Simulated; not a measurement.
# Cu2Ir4S7Se, r2SCAN +U: a self-consistent calculation at fixed positions

Program: an electronic-structure code (development build), plane waves with its own PAW datasets. The cell is a crystal's, with a point defect. It was generated, and needn't be a real material.

## Input

Lengths are in Å, energies in eV and positions fractional. Keys for the starting density, mixing and convergence are left out.

```yaml
crystal:
  lattice:
    - [0.094031, 4.774101, 4.776715]
    - [4.868171, -0.010931, 4.881677]
    - [4.819188, 4.83008, 0.038052]
  atoms:
    - { symbol: Cu, position: [0.002383, 0.0436, 0.962176], spin: 1.0 }
    - { symbol: Cu, position: [0.216502, 0.275354, 0.221864], spin: 1.0 }
    - { symbol: Ir, position: [0.6026, 0.614293, 0.658806], spin: 1.0 }
    - { symbol: Ir, position: [0.046865, 0.62549, 0.715345], spin: 1.0 }
    - { symbol: Ir, position: [0.629525, 0.574091, 0.14301], spin: 1.0 }
    - { symbol: Ir, position: [0.631757, 0.113246, 0.642521], spin: 1.0 }
    - { symbol: S, position: [0.384776, 0.351043, 0.409289] }
    - { symbol: S, position: [0.406075, 0.864999, 0.892694] }
    - { symbol: S, position: [0.357025, 0.430599, 0.864056] }
    - { symbol: S, position: [0.82988, 0.439942, 0.875106] }
    - { symbol: S, position: [0.856034, 0.425906, 0.337572] }
    - { symbol: S, position: [0.888398, 0.870185, 0.860786] }
    - { symbol: S, position: [0.325433, 0.865486, 0.414517] }
    - { symbol: Se, position: [0.877002, 0.840039, 0.414537] }
kpoints:
  mp_grid: { grid: [4, 3, 3], shift: [0.0, 0.0, 0.5] }
magnetization:
  spin_polarized: true
scf:
  occupations: { method: fermi_dirac }
  lower_state_search: "off"
hamiltonian:
  pseudopotentials: { kind: paw }
  xc: r2scan
  hubbard:
    projectors: all-electron-ortho-atomic
    sites: [{ species: Cu, l: d, u_eff: 4.36 }]
total_charge: 1
basis:
  ecutwfc: 500
```

## Result

- Free energy: -72885.9206 eV per cell, -5206.1372 eV per atom (its zero depends on the PAW datasets)
- Energy extrapolated to zero smearing: -72885.8177 eV per cell
- Valence electrons: 163
- k-points at the start of the run: 19
- Spin: collinear, with every site's spin moment under 0.01 μB

Electrons near each atom are the smooth valence density's integral over a sphere (radii in Å: Cu 1.40, Ir 1.40, S 1.32, Se 1.40). The spheres may overlap, only waves up to 11 Å⁻¹ are summed, and the values aren't ionic charges.

| Atom | Electrons |
|---|---|
| Cu 1 | 18.86 |
| Cu 2 | 19.38 |
| Ir 3 | 16.67 |
| Ir 4 | 17.22 |
| Ir 5 | 16.90 |
| Ir 6 | 16.26 |
| S 7 | 5.52 |
| S 8 | 5.71 |
| S 9 | 6.12 |
| S 10 | 7.03 |
| S 11 | 6.05 |
| S 12 | 6.27 |
| S 13 | 5.34 |
| Se 14 | 15.47 |

Long-wave Fourier components of the smooth valence density, as its integral over the cell times exp(-iG·r), in electrons:

| h k l | d, Å | Re | Im |
|---|---|---|---|
| 0 1 0 | 5.611 | -7.39 | 7.42 |
| 1 1 1 | 5.594 | -1.94 | -12.8 |
| 0 0 1 | 5.535 | -0.40 | 10.1 |
| 1 0 0 | 5.450 | 10.1 | 15.0 |
| 1 1 0 | 4.808 | -3.07 | 2.74 |
| 1 0 1 | 4.807 | -2.09 | -11.3 |
| 0 1 1 | 4.795 | -15.4 | -7.59 |
| 1 2 1 | 3.447 | 36.9 | -0.25 |
| 0 1 -1 | 3.424 | 19.5 | -14.3 |
| 1 1 2 | 3.411 | 18.9 | 5.07 |
| 1 -1 0 | 3.378 | 38.7 | -3.01 |
| 2 1 1 | 3.376 | 38.6 | 2.46 |
| 1 0 -1 | 3.346 | 26.2 | -9.03 |
| 1 2 0 | 2.932 | 16.9 | 26.9 |

This state isn't known to be the ground state.
